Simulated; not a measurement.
# Br2Rb2F8, PBE: a self-consistent calculation at fixed positions

Program: an electronic-structure code (development build), plane waves with its own PAW datasets. The cell is disordered. It was generated, and needn't be a real material.

## Input

Lengths are in Å, energies in eV and positions fractional. Keys for the starting density, mixing and convergence are left out.

```yaml
crystal:
  lattice:
    - [5.910581, -0.919555, -0.761096]
    - [-0.57127, 5.803696, 0.530586]
    - [0.05374, -0.283296, 7.268803]
  atoms:
    - { symbol: Br, position: [0.243414, 0.182144, 0.24845] }
    - { symbol: Br, position: [0.102096, 0.899419, 0.944097] }
    - { symbol: Rb, position: [0.441853, 0.826179, 0.608935] }
    - { symbol: Rb, position: [0.822871, 0.43243, 0.377342] }
    - { symbol: F, position: [0.460891, 0.66126, 0.173142] }
    - { symbol: F, position: [0.569358, 0.394389, 0.803584] }
    - { symbol: F, position: [0.682897, 0.779436, 0.997297] }
    - { symbol: F, position: [0.06681, 0.480665, 0.81352] }
    - { symbol: F, position: [0.966329, 0.046139, 0.654408] }
    - { symbol: F, position: [0.782368, 0.197156, 0.855676] }
    - { symbol: F, position: [0.83957, 0.529502, 0.963977] }
    - { symbol: F, position: [0.149825, 0.525636, 0.074406] }
kpoints:
  mp_grid: { grid: [3, 3, 3], shift: [0.5, 0.0, 0.5] }
magnetization:
  spin_polarized: false
scf:
  occupations: { method: fermi_dirac }
  lower_state_search: "off"
hamiltonian:
  pseudopotentials: { kind: paw }
  xc: pbe
basis:
  ecutwfc: 420
```

## Result

- Free energy: -18550.0511 eV per cell, -1545.8376 eV per atom (its zero depends on the PAW datasets)
- Energy extrapolated to zero smearing: -18549.8285 eV per cell
- Valence electrons: 88
- k-points at the start of the run: 14
- Spin: not polarised

Electrons near each atom are the smooth valence density's integral over a sphere (radii in Å: Br 1.40, Rb 1.40, F 0.96). The spheres may overlap, only waves up to 11 Å⁻¹ are summed, and the values aren't ionic charges.

| Atom | Electrons |
|---|---|
| Br 1 | 5.86 |
| Br 2 | 5.60 |
| Rb 3 | 7.43 |
| Rb 4 | 7.43 |
| F 5 | 6.48 |
| F 6 | 6.46 |
| F 7 | 6.45 |
| F 8 | 6.49 |
| F 9 | 6.53 |
| F 10 | 6.43 |
| F 11 | 6.45 |
| F 12 | 6.48 |

Long-wave Fourier components of the smooth valence density, as its integral over the cell times exp(-iG·r), in electrons:

| h k l | d, Å | Re | Im |
|---|---|---|---|
| 0 0 1 | 7.226 | 22.0 | 11.7 |
| 1 0 0 | 5.794 | 7.07 | 7.65 |
| 0 1 0 | 5.656 | -14.8 | 2.68 |
| 1 0 -1 | 4.767 | 14.3 | -2.34 |
| 1 -1 0 | 4.687 | -5.58 | 6.23 |
| 0 1 1 | 4.504 | -7.78 | 11.9 |
| 0 1 -1 | 4.405 | -18.0 | 1.09 |
| 1 0 1 | 4.308 | -5.19 | 9.91 |
| 1 -1 -1 | 4.130 | -0.31 | 5.42 |
| 1 -1 1 | 3.760 | 0.29 | -4.36 |
| 1 1 0 | 3.614 | 3.30 | -13.1 |
| 0 0 2 | 3.613 | -1.09 | 3.38 |
| 1 1 -1 | 3.299 | -1.06 | -3.44 |
| 1 0 -2 | 3.219 | 19.8 | 0.04 |

This state isn't known to be the ground state.
